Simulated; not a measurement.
# FeSn2Ag2S4Se4Cu2Hg, PBE: a self-consistent calculation at fixed positions

Program: an electronic-structure code (development build), plane waves with its own PAW datasets. The cell is a stack of two films. It was generated, and needn't be a real material.

## Input

Lengths are in Å, energies in eV and positions fractional. Keys for the starting density, mixing and convergence are left out.

```yaml
crystal:
  lattice:
    - [6.701, 0.09993, 0.050461]
    - [2.258457, -5.192655, -0.060894]
    - [0.079221, 0.162425, 10.758928]
  atoms:
    - { symbol: Fe, position: [0.598683, 0.833587, 0.374563] }
    - { symbol: Sn, position: [0.385458, 0.436747, 0.144015] }
    - { symbol: Ag, position: [0.765655, 0.746271, 0.031231] }
    - { symbol: Ag, position: [0.981613, 0.135098, 0.25982] }
    - { symbol: S, position: [0.051606, 0.345098, 0.086352] }
    - { symbol: S, position: [0.695451, 0.033133, 0.19904] }
    - { symbol: S, position: [0.27873, 0.73798, 0.321769] }
    - { symbol: S, position: [0.90752, 0.430692, 0.424987] }
    - { symbol: Sn, position: [0.391314, 0.655867, 0.756903] }
    - { symbol: Se, position: [0.073856, 0.571817, 0.707858] }
    - { symbol: Se, position: [0.711353, 0.261141, 0.804993] }
    - { symbol: Se, position: [0.279581, 0.958348, 0.940742] }
    - { symbol: Se, position: [0.513589, 0.837733, 0.578214] }
    - { symbol: Cu, position: [0.004285, 0.355799, 0.87586] }
    - { symbol: Cu, position: [0.789415, 0.962136, 0.634295] }
    - { symbol: Hg, position: [0.183121, 0.266238, 0.51301] }
kpoints:
  mp_grid: { grid: [3, 4, 2], shift: [0.0, 0.0, 0.5] }
magnetization:
  spin_polarized: false
scf:
  occupations: { method: fermi_dirac }
  lower_state_search: "off"
hamiltonian:
  pseudopotentials: { kind: paw }
  xc: pbe
basis:
  ecutwfc: 420
```

## Result

- Free energy: -84254.4431 eV per cell, -5265.9027 eV per atom (its zero depends on the PAW datasets)
- Energy extrapolated to zero smearing: -84254.2150 eV per cell
- Valence electrons: 228
- k-points at the start of the run: 12
- Spin: not polarised

Electrons near each atom are the smooth valence density's integral over a sphere (radii in Å: Fe 1.40, Sn 1.40, Ag 1.40, S 1.32, Se 1.40, Cu 1.40, Hg 1.40). The spheres may overlap, only waves up to 11 Å⁻¹ are summed, and the values aren't ionic charges.

| Atom | Electrons |
|---|---|
| Fe 1 | 15.47 |
| Sn 2 | 12.19 |
| Ag 3 | 18.08 |
| Ag 4 | 18.37 |
| S 5 | 5.46 |
| S 6 | 5.51 |
| S 7 | 5.29 |
| S 8 | 5.94 |
| Sn 9 | 12.50 |
| Se 10 | 15.24 |
| Se 11 | 15.10 |
| Se 12 | 15.02 |
| Se 13 | 15.28 |
| Cu 14 | 18.77 |
| Cu 15 | 18.50 |
| Hg 16 | 19.02 |

Long-wave Fourier components of the smooth valence density, as its integral over the cell times exp(-iG·r), in electrons:

| h k l | d, Å | Re | Im |
|---|---|---|---|
| 0 0 1 | 10.754 | -2.45 | 24.9 |
| 1 0 0 | 6.183 | 16.4 | 8.14 |
| 1 0 1 | 5.420 | 10.6 | 6.24 |
| 0 0 2 | 5.377 | -6.88 | -2.41 |
| 1 0 -1 | 5.303 | 11.8 | -3.54 |
| 0 1 0 | 5.224 | 9.79 | 0.60 |
| 1 1 0 | 5.068 | -31.8 | -24.0 |
| 0 1 -1 | 4.755 | -13.0 | 7.09 |
| 0 1 1 | 4.645 | -21.2 | -20.5 |
| 1 1 -1 | 4.599 | 23.6 | -4.79 |
| 1 1 1 | 4.570 | 6.50 | -7.42 |
| 1 0 2 | 4.110 | -2.38 | 0.58 |
| 1 0 -2 | 4.007 | -16.1 | -18.1 |
| 0 1 -2 | 3.804 | -6.74 | 15.8 |

This state isn't known to be the ground state.
